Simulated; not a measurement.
# NbF6Li2, PBE: a self-consistent calculation at fixed positions

Program: an electronic-structure code (development build), plane waves with its own PAW datasets. The cell is strained, with displaced atoms. It was generated, and needn't be a real material.

## Input

Lengths are in Å, energies in eV and positions fractional. Keys for the starting density, mixing and convergence are left out.

```yaml
crystal:
  lattice:
    - [2.361248, 4.381867, -0.036405]
    - [-2.500709, 4.462385, 0.079998]
    - [-0.108284, 0.023413, 4.471231]
  atoms:
    - { symbol: Nb, position: [0.000309, 0.013794, 0.001642] }
    - { symbol: F, position: [0.327358, 0.695669, 0.260623] }
    - { symbol: F, position: [0.015012, 0.34952, 0.289196] }
    - { symbol: F, position: [0.679491, 0.953581, 0.263708] }
    - { symbol: F, position: [0.972525, 0.67544, 0.751059] }
    - { symbol: F, position: [0.633434, 0.373065, 0.704647] }
    - { symbol: F, position: [0.329107, 0.995324, 0.705515] }
    - { symbol: Li, position: [0.331012, 0.313839, 0.483371] }
    - { symbol: Li, position: [0.647797, 0.664536, 0.45886] }
kpoints:
  mp_grid: { grid: [4, 4, 4], shift: [0.0, 0.0, 0.0] }
magnetization:
  spin_polarized: false
scf:
  occupations: { method: fermi_dirac }
  lower_state_search: "off"
hamiltonian:
  pseudopotentials: { kind: paw }
  xc: pbe
basis:
  ecutwfc: 420
```

## Result

- Free energy: -9820.3175 eV per cell, -1091.1464 eV per atom (its zero depends on the PAW datasets)
- Energy extrapolated to zero smearing: -9820.1969 eV per cell
- Valence electrons: 61
- k-points at the start of the run: 36
- Spin: not polarised

Electrons near each atom are the smooth valence density's integral over a sphere (radii in Å: Nb 1.40, F 0.96, Li 1.40). The spheres may overlap, only waves up to 11 Å⁻¹ are summed, and the values aren't ionic charges.

| Atom | Electrons |
|---|---|
| Nb 1 | 11.21 |
| F 2 | 6.78 |
| F 3 | 6.74 |
| F 4 | 6.72 |
| F 5 | 6.68 |
| F 6 | 6.72 |
| F 7 | 6.72 |
| Li 8 | 4.26 |
| Li 9 | 5.00 |

Long-wave Fourier components of the smooth valence density, as its integral over the cell times exp(-iG·r), in electrons:

| h k l | d, Å | Re | Im |
|---|---|---|---|
| 0 0 1 | 4.467 | -1.36 | -1.10 |
| 1 1 0 | 4.420 | 4.13 | -2.89 |
| 0 1 0 | 4.315 | 6.08 | 3.04 |
| 1 0 0 | 4.200 | 5.97 | -0.36 |
| 0 1 1 | 3.179 | 9.97 | 0.38 |
| 1 1 1 | 3.156 | 8.15 | 3.53 |
| 1 1 -1 | 3.128 | 9.18 | 0.12 |
| 1 0 -1 | 3.118 | 10.1 | 1.14 |
| 0 1 -1 | 3.033 | 6.97 | 2.29 |
| 1 0 1 | 3.005 | 9.03 | -0.42 |
| 1 2 0 | 2.556 | -5.49 | -0.30 |
| 2 1 0 | 2.484 | -9.09 | -0.48 |
| 1 -1 0 | 2.428 | -2.01 | -0.69 |
| 1 2 1 | 2.251 | 25.5 | -2.99 |

This state isn't known to be the ground state.
